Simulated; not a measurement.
# ZnTiO3, r2SCAN: a self-consistent calculation at fixed positions

Program: an electronic-structure code (development build), plane waves with its own PAW datasets. The cell is a known structure type with other elements put in, at an estimated volume. It was generated, and needn't be a real material.

## Input

Lengths are in Å, energies in eV and positions fractional. Keys for the starting density, mixing and convergence are left out.

```yaml
crystal:
  lattice:
    - [3.599808, 0.0, 0.0]
    - [0.0, 3.599808, 0.0]
    - [0.0, 0.0, 3.599808]
  atoms:
    - { symbol: Zn, position: [0.0, 0.0, 0.0] }
    - { symbol: Ti, position: [0.5, 0.5, 0.5] }
    - { symbol: O, position: [0.0, 0.0, 0.5] }
    - { symbol: O, position: [0.5, 0.0, 0.0] }
    - { symbol: O, position: [0.0, 0.5, 0.0] }
kpoints:
  mp_grid: { grid: [5, 5, 5], shift: [0.5, 0.5, 0.5] }
magnetization:
  spin_polarized: false
scf:
  occupations: { method: fermi_dirac }
  lower_state_search: "off"
hamiltonian:
  pseudopotentials: { kind: paw }
  xc: r2scan
basis:
  ecutwfc: 500
```

## Result

- Free energy: -7533.0128 eV per cell, -1506.6026 eV per atom (its zero depends on the PAW datasets)
- Energy extrapolated to zero smearing: -7532.9475 eV per cell
- Valence electrons: 42
- k-points at the start of the run: 10
- Spin: not polarised

Electrons near each atom are the smooth valence density's integral over a sphere (radii in Å: Zn 1.40, Ti 1.40, O 0.95). The spheres may overlap, only waves up to 11 Å⁻¹ are summed, and the values aren't ionic charges.

| Atom | Electrons |
|---|---|
| Zn 1 | 14.33 |
| Ti 2 | 10.31 |
| O 3 | 5.78 |
| O 4 | 5.78 |
| O 5 | 5.78 |

Long-wave Fourier components of the smooth valence density, as the integral over the cell of the density times exp(-iG·r), in electrons:

| h k l | d, Å | Re | Im |
|---|---|---|---|
| 0 0 1 | 3.600 | 6.05 | 0.00 |
| 0 1 0 | 3.600 | 6.05 | 0.00 |
| 1 0 0 | 3.600 | 6.05 | 0.00 |
| 0 1 1 | 2.545 | 9.82 | 0.00 |
| 0 1 -1 | 2.545 | 9.82 | 0.00 |
| 1 0 1 | 2.545 | 9.82 | 0.00 |
| 1 0 -1 | 2.545 | 9.82 | 0.00 |
| 1 1 0 | 2.545 | 9.82 | 0.00 |
| 1 -1 0 | 2.545 | 9.82 | 0.00 |
| 1 1 1 | 2.078 | -8.04 | 0.00 |
| 1 1 -1 | 2.078 | -8.04 | 0.00 |
| 1 -1 1 | 2.078 | -8.04 | 0.00 |
| 1 -1 -1 | 2.078 | -8.04 | 0.00 |
| 0 0 2 | 1.800 | 17.8 | 0.00 |

This state isn't known to be the ground state.
